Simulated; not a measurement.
# Tb2Se6, r2SCAN +U: a self-consistent calculation at fixed positions

Program: an electronic-structure code (development build), plane waves with its own PAW datasets. The cell is a known structure type with other elements put in, at an estimated volume. It was generated, and needn't be a real material.

## Input

Lengths are in Å, energies in eV and positions fractional. Keys for the starting density, mixing and convergence are left out.

```yaml
crystal:
  lattice:
    - [4.628174, 0.0, 4.628174]
    - [0.0, 4.628174, 0.0]
    - [4.628174, 0.0, -4.628174]
  atoms:
    - { symbol: Tb, position: [0.0, 0.0, 0.0], spin: 6.0 }
    - { symbol: Tb, position: [0.5, 0.0, 0.5], spin: 6.0 }
    - { symbol: Se, position: [0.25, 0.5, 0.75] }
    - { symbol: Se, position: [0.75, 0.5, 0.25] }
    - { symbol: Se, position: [0.0, 0.0, 0.5] }
    - { symbol: Se, position: [0.5, 0.0, 0.0] }
    - { symbol: Se, position: [0.25, 0.5, 0.25] }
    - { symbol: Se, position: [0.75, 0.5, 0.75] }
kpoints:
  mp_grid: { grid: [3, 4, 3], shift: [0.5, 0.5, 0.5] }
magnetization:
  spin_polarized: true
scf:
  occupations: { method: fermi_dirac }
hamiltonian:
  pseudopotentials: { kind: paw }
  xc: r2scan
  hubbard:
    projectors: all-electron-ortho-atomic
    sites: [{ species: Tb, l: f, u_eff: 3.42 }]
basis:
  ecutwfc: 500
```

## Result

- Free energy: -52787.7857 eV per cell, -6598.4732 eV per atom (its zero depends on the PAW datasets)
- Energy extrapolated to zero smearing: -52787.6855 eV per cell
- Valence electrons: 134
- k-points at the start of the run: 18 (the crystal's symmetry wasn't imposed)
- Spin: collinear
- Total spin moment of the cell: about 12.1 μB

Electrons near each atom are the smooth valence density's integral over a sphere (radii in Å: Tb 1.40, Se 1.40). The spheres may overlap, only waves up to 11 Å⁻¹ are summed, and the values aren't ionic charges. The spin moments are the program's own, from other spheres that don't overlap.

| Atom | Electrons | Spin moment, μB |
|---|---|---|
| Tb 1 | 16.40 | 6.04 |
| Tb 2 | 16.40 | 6.04 |
| Se 3 | 14.81 | -0.03 |
| Se 4 | 14.81 | -0.03 |
| Se 5 | 14.80 | 0.00 |
| Se 6 | 14.80 | 0.00 |
| Se 7 | 14.81 | -0.03 |
| Se 8 | 14.81 | -0.03 |

Long-wave Fourier components of the smooth valence density, as its integral over the cell times exp(-iG·r), in electrons:

| h k l | d, Å | Re | Im |
|---|---|---|---|
| 0 1 0 | 4.628 | 2.48 | 0.00 |
| 1 0 1 | 4.628 | 2.51 | 0.00 |
| 1 0 -1 | 4.628 | 2.51 | 0.00 |
| 0 0 2 | 3.273 | 1.18 | 0.00 |
| 1 1 1 | 3.273 | 1.18 | 0.00 |
| 1 1 -1 | 3.273 | 1.18 | 0.00 |
| 1 -1 1 | 3.273 | 1.17 | 0.00 |
| 1 -1 -1 | 3.273 | 1.17 | 0.00 |
| 2 0 0 | 3.273 | 1.18 | 0.00 |
| 0 1 2 | 2.672 | 80.9 | 0.00 |
| 0 1 -2 | 2.672 | 80.9 | 0.00 |
| 2 1 0 | 2.672 | 80.9 | 0.00 |
| 2 -1 0 | 2.672 | 80.9 | 0.00 |
| 0 2 0 | 2.314 | 71.4 | 0.00 |

This state isn't known to be the ground state. An open f shell has many self-consistent states, and a run often ends in a higher one.
